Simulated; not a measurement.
# BrI2NLi5, PBE: a self-consistent calculation at fixed positions

Program: an electronic-structure code (development build), plane waves with its own PAW datasets. The cell is a crystal's, with a point defect. It was generated, and needn't be a real material.

## Input

Lengths are in Å, energies in eV and positions fractional. Keys for the starting density, mixing and convergence are left out.

```yaml
crystal:
  lattice:
    - [-0.012158, 4.604512, 4.642376]
    - [4.574807, 0.017487, 4.612732]
    - [4.592111, 4.592172, 0.000182]
  atoms:
    - { symbol: Br, position: [0.002979, 0.991827, 0.009239] }
    - { symbol: I, position: [0.756143, 0.754698, 0.744226] }
    - { symbol: I, position: [0.254917, 0.24465, 0.251868] }
    - { symbol: "N", position: [0.505892, 0.502493, 0.493793] }
    - { symbol: Li, position: [0.680836, 0.322509, 0.322539] }
    - { symbol: Li, position: [0.315551, 0.685873, 0.303977] }
    - { symbol: Li, position: [0.325158, 0.683325, 0.674491] }
    - { symbol: Li, position: [0.692991, 0.672125, 0.317063] }
    - { symbol: Li, position: [0.329006, 0.308796, 0.678755] }
kpoints:
  mp_grid: { grid: [4, 4, 4], shift: [0.0, 0.0, 0.0] }
magnetization:
  spin_polarized: false
scf:
  occupations: { method: gaussian, width: 0.0228 }
  lower_state_search: "off"
hamiltonian:
  pseudopotentials: { kind: paw }
  xc: pbe
basis:
  ecutwfc: 420
```

## Result

- Free energy: -19221.4231 eV per cell, -2135.7137 eV per atom (its zero depends on the PAW datasets)
- Energy extrapolated to zero smearing: -19221.4204 eV per cell
- Valence electrons: 61
- k-points at the start of the run: 36
- Spin: not polarised

Electrons near each atom are the smooth valence density's integral over a sphere (radii in Å: Br 1.40, I 1.40, N 1.02, Li 1.40). The spheres may overlap, only waves up to 11 Å⁻¹ are summed, and the values aren't ionic charges.

| Atom | Electrons |
|---|---|
| Br 1 | 6.06 |
| I 2 | 15.08 |
| I 3 | 15.08 |
| N 4 | 4.99 |
| Li 5 | 3.74 |
| Li 6 | 3.28 |
| Li 7 | 3.54 |
| Li 8 | 3.59 |
| Li 9 | 3.37 |

Long-wave Fourier components of the smooth valence density, as its integral over the cell times exp(-iG·r), in electrons:

| h k l | d, Å | Re | Im |
|---|---|---|---|
| 1 0 0 | 5.335 | -4.28 | -1.88 |
| 1 1 1 | 5.316 | -4.54 | -2.20 |
| 0 0 1 | 5.316 | -5.01 | -2.75 |
| 0 1 0 | 5.289 | -3.43 | 2.41 |
| 1 1 0 | 4.627 | -13.4 | 0.63 |
| 1 0 1 | 4.590 | -9.95 | 1.50 |
| 0 1 1 | 4.590 | -13.2 | 0.19 |
| 2 1 1 | 3.269 | 28.9 | -0.22 |
| 1 0 -1 | 3.269 | 26.1 | -1.06 |
| 1 2 1 | 3.248 | 25.9 | -0.37 |
| 0 1 -1 | 3.248 | 28.8 | -1.61 |
| 1 1 2 | 3.247 | 28.9 | 1.00 |
| 1 -1 0 | 3.243 | 28.9 | -0.19 |
| 2 1 0 | 2.796 | -0.59 | -1.42 |

This state isn't known to be the ground state.
